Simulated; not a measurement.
# Ba16O16, PBE +U: a self-consistent calculation at fixed positions

Program: an electronic-structure code (development build), plane waves with its own PAW datasets. The cell is a crystal's, with a point defect. It was generated, and needn't be a real material.

## Input

Lengths are in Å, energies in eV and positions fractional. Keys for the starting density, mixing and convergence are left out.

```yaml
crystal:
  lattice:
    - [-5.58947637, 5.58947637, 5.58947637]
    - [5.58947637, -5.58947637, 5.58947637]
    - [5.58947637, 5.58947637, -5.58947637]
  atoms:
    - { symbol: Ba, position: [0.993992444, 0.993992444, 0.0] }
    - { symbol: Ba, position: [0.993992444, 0.25, 0.743992444] }
    - { symbol: Ba, position: [0.0, 0.5, 0.5] }
    - { symbol: Ba, position: [0.0, 0.75, 0.25] }
    - { symbol: Ba, position: [0.25, 0.993992444, 0.743992444] }
    - { symbol: Ba, position: [0.25, 0.25, 0.5] }
    - { symbol: Ba, position: [0.25, 0.506007556, 0.256007556] }
    - { symbol: Ba, position: [0.25, 0.75, 0.0] }
    - { symbol: Ba, position: [0.5, 0.0, 0.5] }
    - { symbol: Ba, position: [0.506007556, 0.25, 0.256007556] }
    - { symbol: Ba, position: [0.506007556, 0.506007556, 0.0] }
    - { symbol: Ba, position: [0.5, 0.75, 0.75] }
    - { symbol: Ba, position: [0.75, 0.0, 0.25] }
    - { symbol: Ba, position: [0.75, 0.25, 0.0] }
    - { symbol: Ba, position: [0.75, 0.5, 0.75] }
    - { symbol: Ba, position: [0.75, 0.75, 0.5] }
    - { symbol: O, position: [0.5, 0.5, 0.5] }
    - { symbol: O, position: [0.5, 0.75, 0.25] }
    - { symbol: O, position: [0.5, 0.0, 0.0] }
    - { symbol: O, position: [0.5, 0.25, 0.75] }
    - { symbol: O, position: [0.75, 0.5, 0.25] }
    - { symbol: O, position: [0.75, 0.75, 0.0] }
    - { symbol: O, position: [0.75, 0.0, 0.75] }
    - { symbol: O, position: [0.75, 0.25, 0.5] }
    - { symbol: O, position: [0.0, 0.5, 0.0] }
    - { symbol: O, position: [0.0, 0.75, 0.75] }
    - { symbol: O, position: [0.0, 0.0, 0.5] }
    - { symbol: O, position: [0.0, 0.25, 0.25] }
    - { symbol: O, position: [0.25, 0.5, 0.75] }
    - { symbol: O, position: [0.25, 0.75, 0.5] }
    - { symbol: O, position: [0.25, 0.0, 0.25] }
    - { symbol: O, position: [0.25, 0.25, 0.0] }
kpoints:
  mp_grid: { grid: [3, 3, 3], shift: [0.5, 0.5, 0.5] }
magnetization:
  spin_polarized: true
  initial_magnetization: 1.0
scf:
  occupations: { method: fermi_dirac, width: 0.0849 }
hamiltonian:
  pseudopotentials: { kind: paw }
  xc: pbe
  hubbard:
    projectors: all-electron-ortho-atomic
    sites: [{ species: O, l: p, u_eff: 8.87 }]
basis:
  ecutwfc: 420
total_charge: 1
```

## Result

- Free energy: -104288.5293 eV per cell, -3259.0165 eV per atom (its zero depends on the PAW datasets)
- Energy extrapolated to zero smearing: -104288.5293 eV per cell
- Valence electrons: 255
- k-points at the start of the run: 14 (the crystal's symmetry wasn't imposed)
- Spin: collinear

Electrons near each atom are the smooth valence density's integral over a sphere (radii in Å: Ba 1.40, O 0.95). The spheres may overlap, only waves up to 11 Å⁻¹ are summed, and the values aren't ionic charges. The spin moments are the program's own, from other spheres that don't overlap.

| Atom | Electrons | Spin moment, μB |
|---|---|---|
| Ba 1 | 7.36 | 0.00 |
| Ba 2 | 7.36 | 0.01 |
| Ba 3 | 7.36 | 0.00 |
| Ba 4 | 7.36 | 0.00 |
| Ba 5 | 7.36 | 0.01 |
| Ba 6 | 7.36 | 0.00 |
| Ba 7 | 7.36 | 0.01 |
| Ba 8 | 7.36 | 0.00 |
| Ba 9 | 7.36 | 0.00 |
| Ba 10 | 7.36 | 0.01 |
| Ba 11 | 7.36 | 0.00 |
| Ba 12 | 7.36 | 0.00 |
| Ba 13 | 7.36 | 0.00 |
| Ba 14 | 7.36 | 0.00 |
| Ba 15 | 7.36 | 0.00 |
| Ba 16 | 7.36 | 0.00 |
| O 17 | 5.69 | 0.00 |
| O 18 | 5.69 | 0.00 |
| O 19 | 5.69 | 0.00 |
| O 20 | 5.69 | 0.00 |
| O 21 | 5.69 | 0.00 |
| O 22 | 5.70 | 0.00 |
| O 23 | 5.69 | 0.00 |
| O 24 | 5.70 | 0.01 |
| O 25 | 5.69 | 0.00 |
| O 26 | 5.69 | 0.00 |
| O 27 | 5.69 | 0.00 |
| O 28 | 5.69 | 0.00 |
| O 29 | 5.69 | 0.00 |
| O 30 | 5.70 | 0.01 |
| O 31 | 5.69 | 0.00 |
| O 32 | 5.46 | 0.92 |

Long-wave Fourier components of the smooth valence density, as its integral over the cell times exp(-iG·r), in electrons:

| h k l | d, Å | Re | Im |
|---|---|---|---|
| 1 0 0 | 7.905 | 0.00 | 1.55 |
| 0 0 1 | 7.905 | -1.54 | 0.00 |
| 0 1 0 | 7.905 | 0.00 | 1.55 |
| 0 1 -1 | 7.905 | 0.00 | 1.55 |
| 1 0 -1 | 7.905 | 0.00 | 1.55 |
| 1 -1 0 | 7.905 | -1.51 | 0.00 |
| 1 1 -1 | 5.590 | 0.50 | 0.00 |
| 1 -1 1 | 5.590 | -0.43 | 0.00 |
| 1 -1 -1 | 5.590 | -0.43 | 0.00 |
| 0 1 1 | 4.564 | 0.00 | 1.23 |
| 0 1 -2 | 4.564 | 0.00 | 1.23 |
| 0 2 -1 | 4.564 | 1.19 | 0.00 |
| 1 0 1 | 4.564 | 0.00 | 1.23 |
| 1 1 0 | 4.564 | 1.23 | 0.00 |

This state isn't known to be the ground state.
